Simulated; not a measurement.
# In4Sb4Ca2, RPBE: a self-consistent calculation at fixed positions

Program: an electronic-structure code (development build), plane waves with its own PAW datasets. The cell is a known structure type with other elements put in, at an estimated volume, with no exact symmetry. It was generated, and needn't be a real material.

## Input

Lengths are in Å, energies in eV and positions fractional. Keys for the starting density, mixing and convergence are left out.

```yaml
crystal:
  lattice:
    - [4.38498495, -0.0970163, -0.1027271]
    - [-2.27651111, 3.90022778, 0.11629364]
    - [-0.43897237, 0.32038216, 18.39273774]
  atoms:
    - { symbol: In, position: [0.320222, 0.656871, 0.170988] }
    - { symbol: In, position: [0.647391, 0.328608, 0.671066] }
    - { symbol: In, position: [0.280429, 0.664663, 0.333315] }
    - { symbol: In, position: [0.619622, 0.278433, 0.819113] }
    - { symbol: Sb, position: [0.349124, 0.696658, 0.601212] }
    - { symbol: Sb, position: [0.611143, 0.310225, 0.102109] }
    - { symbol: Sb, position: [0.35808, 0.705927, 0.902052] }
    - { symbol: Sb, position: [0.638847, 0.272183, 0.39137] }
    - { symbol: Ca, position: [0.977446, 0.927124, 0.002213] }
    - { symbol: Ca, position: [0.032081, 0.039871, 0.503912] }
kpoints:
  mp_grid: { grid: [5, 5, 1], shift: [0.0, 0.5, 0.5] }
magnetization:
  spin_polarized: false
scf:
  occupations: { method: fermi_dirac }
  lower_state_search: "off"
hamiltonian:
  pseudopotentials: { kind: paw }
  xc: rpbe
basis:
  ecutwfc: 420
```

## Result

- Free energy: -52042.9582 eV per cell, -5204.2958 eV per atom (its zero depends on the PAW datasets)
- Energy extrapolated to zero smearing: -52042.9500 eV per cell
- Valence electrons: 132
- k-points at the start of the run: 13
- Spin: not polarised

Electrons near each atom are the smooth valence density's integral over a sphere (radii in Å: In 1.40, Sb 1.40, Ca 1.40). The spheres may overlap, only waves up to 11 Å⁻¹ are summed, and the values aren't ionic charges.

| Atom | Electrons |
|---|---|
| In 1 | 11.44 |
| In 2 | 11.49 |
| In 3 | 11.55 |
| In 4 | 11.45 |
| Sb 5 | 13.28 |
| Sb 6 | 13.29 |
| Sb 7 | 13.25 |
| Sb 8 | 13.33 |
| Ca 9 | 8.50 |
| Ca 10 | 8.44 |

Long-wave Fourier components of the smooth valence density, as its integral over the cell times exp(-iG·r), in electrons:

| h k l | d, Å | Re | Im |
|---|---|---|---|
| 0 0 1 | 18.370 | -0.43 | -0.23 |
| 0 0 2 | 9.185 | 6.87 | -1.13 |
| 0 0 3 | 6.123 | 2.60 | -1.59 |
| 0 0 4 | 4.593 | -39.1 | -2.24 |
| 1 -1 0 | 3.877 | -30.3 | -4.47 |
| 0 1 0 | 3.847 | -15.1 | -0.38 |
| 1 -1 -1 | 3.838 | -1.49 | -4.54 |
| 0 1 1 | 3.791 | 3.23 | 7.68 |
| 1 -1 1 | 3.750 | 8.17 | -1.35 |
| 0 1 -1 | 3.741 | -4.69 | 2.15 |
| 1 0 0 | 3.737 | -32.1 | -5.88 |
| 1 0 -1 | 3.679 | 4.80 | 5.34 |
| 0 0 5 | 3.674 | 2.48 | 6.67 |
| 1 -1 -2 | 3.648 | 19.0 | 7.79 |

This state isn't known to be the ground state.
